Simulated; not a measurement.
# P5Sc5, LDA: a self-consistent calculation at fixed positions

Program: an electronic-structure code (development build), plane waves with its own PAW datasets. The cell is a slab in vacuum. It was generated, and needn't be a real material.

## Input

Lengths are in Å, energies in eV and positions fractional. Keys for the starting density, mixing and convergence are left out.

```yaml
crystal:
  lattice:
    - [8.528226, 0.0, 0.0]
    - [0.923038, 3.669335, 0.0]
    - [0.0, 0.0, 16.428407]
  atoms:
    - { symbol: P, position: [0.79075, 0.231016, 0.060027] }
    - { symbol: P, position: [0.140221, 0.520145, 0.140286] }
    - { symbol: P, position: [0.531066, 0.872313, 0.212978] }
    - { symbol: P, position: [0.880514, 0.220793, 0.283158] }
    - { symbol: P, position: [0.238255, 0.491975, 0.352185] }
    - { symbol: Sc, position: [0.075283, 0.085358, 0.019086] }
    - { symbol: Sc, position: [0.475795, 0.38303, 0.105985] }
    - { symbol: Sc, position: [0.830926, 0.656252, 0.170147] }
    - { symbol: Sc, position: [0.199481, 0.027834, 0.250846] }
    - { symbol: Sc, position: [0.56696, 0.321984, 0.318421] }
kpoints:
  mp_grid: { grid: [2, 5, 1], shift: [0.5, 0.0, 0.0] }
magnetization:
  spin_polarized: false
scf:
  occupations: { method: fermi_dirac }
  lower_state_search: "off"
hamiltonian:
  pseudopotentials: { kind: paw }
  xc: lda
basis:
  ecutwfc: 420
```

## Result

- Free energy: -14080.2861 eV per cell, -1408.0286 eV per atom (its zero depends on the PAW datasets)
- Energy extrapolated to zero smearing: -14080.1718 eV per cell
- Valence electrons: 80
- k-points at the start of the run: 5
- Spin: not polarised

Electrons near each atom are the smooth valence density's integral over a sphere (radii in Å: P 1.39, Sc 1.40). The spheres may overlap, only waves up to 11 Å⁻¹ are summed, and the values aren't ionic charges.

| Atom | Electrons |
|---|---|
| P 1 | 4.51 |
| P 2 | 4.51 |
| P 3 | 4.69 |
| P 4 | 4.37 |
| P 5 | 4.28 |
| Sc 6 | 9.46 |
| Sc 7 | 9.46 |
| Sc 8 | 9.76 |
| Sc 9 | 9.69 |
| Sc 10 | 9.52 |

Long-wave Fourier components of the smooth valence density, as the integral over the cell of the density times exp(-iG·r), in electrons:

| h k l | d, Å | Re | Im |
|---|---|---|---|
| 0 0 1 | 16.428 | 24.4 | -56.8 |
| 1 0 0 | 8.271 | 1.20 | -2.35 |
| 0 0 2 | 8.214 | -16.8 | -16.3 |
| 1 0 1 | 7.387 | 7.30 | 5.04 |
| 1 0 -1 | 7.387 | 8.28 | -2.69 |
| 1 0 2 | 5.828 | 11.4 | -4.25 |
| 1 0 -2 | 5.828 | 2.71 | 2.20 |
| 0 0 3 | 5.476 | 5.94 | 0.17 |
| 1 0 3 | 4.566 | 3.38 | -2.87 |
| 1 0 -3 | 4.566 | -0.61 | -8.35 |
| 2 0 0 | 4.135 | 3.31 | -7.51 |
| 0 0 4 | 4.107 | 2.21 | -11.6 |
| 2 0 1 | 4.010 | 2.13 | 0.87 |
| 2 0 -1 | 4.010 | 9.10 | -1.01 |

This state isn't known to be the ground state.
